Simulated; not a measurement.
# Ru3Sc, r2SCAN: a self-consistent calculation at fixed positions

Program: an electronic-structure code (development build), plane waves with its own PAW datasets. The cell is a known structure type with other elements put in, at an estimated volume. It was generated, and needn't be a real material.

## Input

Lengths are in Å, energies in eV and positions fractional. Keys for the starting density, mixing and convergence are left out.

```yaml
crystal:
  lattice:
    - [3.8737696, 0.0, 0.0]
    - [0.0, 3.8737696, 0.0]
    - [0.0, 0.0, 3.8737696]
  atoms:
    - { symbol: Ru, position: [0.0, 0.5, 0.5] }
    - { symbol: Ru, position: [0.5, 0.0, 0.5] }
    - { symbol: Ru, position: [0.5, 0.5, 0.0] }
    - { symbol: Sc, position: [0.0, 0.0, 0.0] }
kpoints:
  mp_grid: { grid: [5, 5, 5], shift: [0.0, 0.0, 0.0] }
magnetization:
  spin_polarized: false
scf:
  occupations: { method: cold, width: 0.1026 }
  lower_state_search: "off"
hamiltonian:
  pseudopotentials: { kind: paw }
  xc: r2scan
basis:
  ecutwfc: 500
```

## Result

- Free energy: -19812.8095 eV per cell, -4953.2024 eV per atom (its zero depends on the PAW datasets)
- Energy extrapolated to zero smearing: -19812.8079 eV per cell
- Valence electrons: 59
- k-points at the start of the run: 10
- Spin: not polarised

Electrons near each atom are the smooth valence density's integral over a sphere (radii in Å: Ru 1.40, Sc 1.40). The spheres may overlap, only waves up to 11 Å⁻¹ are summed, and the values aren't ionic charges.

| Atom | Electrons |
|---|---|
| Ru 1 | 15.34 |
| Ru 2 | 15.34 |
| Ru 3 | 15.34 |
| Sc 4 | 10.06 |

Long-wave Fourier components of the smooth valence density, as its integral over the cell times exp(-iG·r), in electrons:

| h k l | d, Å | Re | Im |
|---|---|---|---|
| 0 0 1 | 3.874 | -3.97 | 0.00 |
| 0 1 0 | 3.874 | -3.97 | 0.00 |
| 1 0 0 | 3.874 | -3.97 | 0.00 |
| 0 1 1 | 2.739 | -3.02 | 0.00 |
| 0 1 -1 | 2.739 | -3.02 | 0.00 |
| 1 0 1 | 2.739 | -3.02 | 0.00 |
| 1 0 -1 | 2.739 | -3.02 | 0.00 |
| 1 1 0 | 2.739 | -3.02 | 0.00 |
| 1 -1 0 | 2.739 | -3.02 | 0.00 |
| 1 1 1 | 2.236 | 25.3 | 0.00 |
| 1 1 -1 | 2.236 | 25.3 | 0.00 |
| 1 -1 1 | 2.236 | 25.3 | 0.00 |
| 1 -1 -1 | 2.236 | 25.3 | 0.00 |
| 0 0 2 | 1.937 | 20.1 | 0.00 |

This state isn't known to be the ground state.
